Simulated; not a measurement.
# P2I4, PBE +U: a self-consistent calculation at fixed positions

Program: an electronic-structure code (development build), plane waves with its own PAW datasets. The cell is strained, with displaced atoms. It was generated, and needn't be a real material.

## Input

Lengths are in Å, energies in eV and positions fractional. Keys for the starting density, mixing and convergence are left out.

```yaml
crystal:
  lattice:
    - [4.422978, 0.033116, 0.013684]
    - [1.050279, 6.674342, 0.097086]
    - [2.054028, 0.968179, 6.902695]
  atoms:
    - { symbol: P, position: [0.647358, 0.119323, 0.95837] }
    - { symbol: P, position: [0.387419, 0.866537, 0.049653] }
    - { symbol: I, position: [0.440035, 0.214156, 0.655283] }
    - { symbol: I, position: [0.563418, 0.761198, 0.338721] }
    - { symbol: I, position: [0.182199, 0.318437, 0.213036] }
    - { symbol: I, position: [0.810799, 0.690644, 0.820569] }
kpoints:
  mp_grid: { grid: [4, 3, 3], shift: [0.5, 0.0, 0.0] }
magnetization:
  spin_polarized: false
scf:
  occupations: { method: gaussian, width: 0.2095 }
  lower_state_search: "off"
hamiltonian:
  pseudopotentials: { kind: paw }
  xc: pbe
  hubbard:
    projectors: all-electron-ortho-atomic
    sites: [{ species: I, l: p, u_eff: 4.94 }]
basis:
  ecutwfc: 420
```

## Result

- Free energy: -31556.6163 eV per cell, -5259.4360 eV per atom (its zero depends on the PAW datasets)
- Energy extrapolated to zero smearing: -31556.6163 eV per cell
- Valence electrons: 78
- k-points at the start of the run: 18
- Spin: not polarised

Electrons near each atom are the smooth valence density's integral over a sphere (radii in Å: P 1.39, I 1.40). The spheres may overlap, only waves up to 11 Å⁻¹ are summed, and the values aren't ionic charges.

| Atom | Electrons |
|---|---|
| P 1 | 4.39 |
| P 2 | 4.70 |
| I 3 | 15.09 |
| I 4 | 15.17 |
| I 5 | 15.07 |
| I 6 | 15.16 |

Eigenvalues of the Hubbard occupation matrices (for one spin):

- I 3 5p: 0.60 0.97 0.97
- I 4 5p: 0.61 0.97 0.97
- I 5 5p: 0.65 0.97 0.97
- I 6 5p: 0.62 0.96 0.97

Long-wave Fourier components of the smooth valence density, as its integral over the cell times exp(-iG·r), in electrons:

| h k l | d, Å | Re | Im |
|---|---|---|---|
| 0 0 1 | 6.882 | 1.13 | -1.60 |
| 0 1 0 | 6.591 | -1.82 | 0.89 |
| 0 1 1 | 5.165 | -1.01 | 5.87 |
| 0 1 -1 | 4.438 | -1.79 | 0.28 |
| 1 0 0 | 4.209 | -17.3 | 0.84 |
| 1 0 1 | 4.106 | -2.36 | 2.29 |
| 1 1 1 | 3.853 | -20.0 | 0.07 |
| 1 1 0 | 3.749 | -35.7 | -0.69 |
| 0 0 2 | 3.441 | -22.7 | 3.13 |
| 1 -1 0 | 3.375 | 16.6 | 0.97 |
| 0 2 0 | 3.295 | -35.7 | -2.27 |
| 0 1 2 | 3.259 | -22.5 | -0.99 |
| 1 0 -1 | 3.231 | 23.7 | 2.74 |
| 1 -1 1 | 3.205 | 30.4 | -1.43 |

This state isn't known to be the ground state.
